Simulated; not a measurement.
# O6Ti2ZnHg, a composed functional +U: a self-consistent calculation at fixed positions

Program: an electronic-structure code (development build), plane waves with its own PAW datasets. The cell is a crystal's, with a point defect. It was generated, and needn't be a real material.

## Input

Lengths are in Å, energies in eV and positions fractional. Keys for the starting density, mixing and convergence are left out.

```yaml
crystal:
  lattice:
    - [2.569573, 4.397292, 0.089269]
    - [-2.60569, 4.418144, 0.103529]
    - [-2.605675, 1.573517, 4.66884]
  atoms:
    - { symbol: O, position: [0.674874, 0.121475, 0.726549] }
    - { symbol: O, position: [0.269071, 0.899225, 0.7553] }
    - { symbol: O, position: [0.847285, 0.478656, 0.765873] }
    - { symbol: O, position: [0.738146, 0.104108, 0.264672] }
    - { symbol: O, position: [0.334553, 0.89011, 0.244684] }
    - { symbol: O, position: [0.165586, 0.499821, 0.256153] }
    - { symbol: Ti, position: [0.965783, 0.028131, 0.976649] }
    - { symbol: Ti, position: [0.471159, 0.965002, 0.504494] }
    - { symbol: Zn, position: [0.238661, 0.488724, 0.735923] }
    - { symbol: Hg, position: [0.764032, 0.475408, 0.274063] }
kpoints:
  mp_grid: { grid: [4, 5, 4], shift: [0.0, 0.0, 0.5] }
magnetization:
  spin_polarized: false
scf:
  occupations: { method: fermi_dirac }
  lower_state_search: "off"
hamiltonian:
  pseudopotentials: { kind: paw }
  xc: { exchange: pbe, correlation: lyp }
  hubbard:
    projectors: all-electron-ortho-atomic
    sites: [{ species: Ti, l: d, u_eff: 5.06 }]
basis:
  ecutwfc: 420
```

## Result

- Free energy: -25523.0338 eV per cell, -2552.3034 eV per atom (its zero depends on the PAW datasets)
- Energy extrapolated to zero smearing: -25523.0337 eV per cell
- Valence electrons: 92
- k-points at the start of the run: 40
- Spin: not polarised

Electrons near each atom are the smooth valence density's integral over a sphere (radii in Å: O 0.95, Ti 1.40, Zn 1.40, Hg 1.40). The spheres may overlap, only waves up to 11 Å⁻¹ are summed, and the values aren't ionic charges.

| Atom | Electrons |
|---|---|
| O 1 | 5.80 |
| O 2 | 5.85 |
| O 3 | 5.88 |
| O 4 | 5.79 |
| O 5 | 5.80 |
| O 6 | 5.76 |
| Ti 7 | 12.48 |
| Ti 8 | 12.21 |
| Zn 9 | 11.08 |
| Hg 10 | 18.91 |

Eigenvalues of the Hubbard occupation matrices (for one spin):

- Ti 7 3d: 0.15 0.15 0.19 0.28 0.32
- Ti 8 3d: 0.14 0.17 0.19 0.27 0.31

Long-wave Fourier components of the smooth valence density, as its integral over the cell times exp(-iG·r), in electrons:

| h k l | d, Å | Re | Im |
|---|---|---|---|
| 0 0 1 | 4.626 | -3.98 | -4.52 |
| 0 1 1 | 4.294 | 2.00 | 4.85 |
| 1 0 0 | 4.256 | 1.61 | 6.04 |
| 1 1 0 | 4.148 | 3.03 | -9.29 |
| 1 1 1 | 3.792 | -0.52 | 2.26 |
| 0 1 0 | 3.719 | -1.85 | -3.59 |
| 1 0 -1 | 3.716 | 0.24 | 0.32 |
| 0 1 2 | 2.778 | 27.6 | 1.42 |
| 1 0 1 | 2.758 | 26.1 | 1.54 |
| 1 1 -1 | 2.672 | 24.3 | 2.65 |
| 1 -1 -1 | 2.587 | 21.6 | -0.43 |
| 1 2 1 | 2.563 | 20.1 | 6.21 |
| 2 1 0 | 2.545 | 18.3 | 7.38 |
| 1 1 2 | 2.394 | 3.58 | 2.81 |

This state isn't known to be the ground state.
